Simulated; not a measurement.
# Br2Cd2Rb2Se6, RPBE: a self-consistent calculation at fixed positions

Program: an electronic-structure code (development build), plane waves with its own PAW datasets. The cell is a known structure type with other elements put in, then strained and with its atoms displaced. It was generated, and needn't be a real material.

## Input

Lengths are in Å, energies in eV and positions fractional. Keys for the starting density, mixing and convergence are left out.

```yaml
crystal:
  lattice:
    - [4.467217, -0.009734, -0.009331]
    - [2.251084, -8.007878, -0.106892]
    - [0.024292, -0.14822, -11.634489]
  atoms:
    - { symbol: Br, position: [0.988869, 0.997226, 0.997058] }
    - { symbol: Br, position: [0.005236, 0.993422, 0.497456] }
    - { symbol: Cd, position: [0.452239, 0.079745, 0.753508] }
    - { symbol: Cd, position: [0.536239, 0.924678, 0.251488] }
    - { symbol: Rb, position: [0.751717, 0.516191, 0.754567] }
    - { symbol: Rb, position: [0.262788, 0.483628, 0.245944] }
    - { symbol: Se, position: [0.076937, 0.869286, 0.748719] }
    - { symbol: Se, position: [0.945025, 0.122834, 0.246195] }
    - { symbol: Se, position: [0.373828, 0.251737, 0.941739] }
    - { symbol: Se, position: [0.623179, 0.757112, 0.448133] }
    - { symbol: Se, position: [0.635457, 0.750673, 0.055536] }
    - { symbol: Se, position: [0.392228, 0.236777, 0.556168] }
kpoints:
  mp_grid: { grid: [4, 3, 2], shift: [0.0, 0.0, 0.0] }
magnetization:
  spin_polarized: false
scf:
  occupations: { method: fermi_dirac }
  lower_state_search: "off"
hamiltonian:
  pseudopotentials: { kind: paw }
  xc: rpbe
basis:
  ecutwfc: 420
```

## Result

- Free energy: -61505.2367 eV per cell, -5125.4364 eV per atom (its zero depends on the PAW datasets)
- Energy extrapolated to zero smearing: -61505.0436 eV per cell
- Valence electrons: 168
- k-points at the start of the run: 14
- Spin: not polarised

Electrons near each atom are the smooth valence density's integral over a sphere (radii in Å: Br 1.40, Cd 1.40, Rb 1.40, Se 1.40). The spheres may overlap, only waves up to 11 Å⁻¹ are summed, and the values aren't ionic charges.

| Atom | Electrons |
|---|---|
| Br 1 | 5.81 |
| Br 2 | 5.80 |
| Cd 3 | 18.71 |
| Cd 4 | 18.69 |
| Rb 5 | 7.45 |
| Rb 6 | 7.44 |
| Se 7 | 14.83 |
| Se 8 | 14.86 |
| Se 9 | 14.80 |
| Se 10 | 14.79 |
| Se 11 | 14.77 |
| Se 12 | 14.79 |

Long-wave Fourier components of the smooth valence density, as its integral over the cell times exp(-iG·r), in electrons:

| h k l | d, Å | Re | Im |
|---|---|---|---|
| 0 0 1 | 11.632 | 0.77 | 0.67 |
| 0 1 0 | 8.001 | 52.8 | 0.44 |
| 0 1 1 | 6.672 | 12.7 | -1.43 |
| 0 1 -1 | 6.515 | -16.3 | -0.18 |
| 0 0 2 | 5.816 | -23.0 | 0.38 |
| 0 1 2 | 4.762 | -24.5 | 1.07 |
| 0 1 -2 | 4.648 | -25.8 | 0.88 |
| 1 1 0 | 4.307 | -36.8 | -0.10 |
| 1 0 0 | 4.298 | -36.2 | -1.13 |
| 1 1 1 | 4.054 | -17.9 | 0.23 |
| 1 0 -1 | 4.035 | -17.7 | 0.80 |
| 1 0 1 | 4.028 | 21.2 | -0.73 |
| 1 1 -1 | 4.025 | 17.0 | 0.61 |
| 0 2 0 | 4.000 | -14.4 | -0.61 |

This state isn't known to be the ground state.
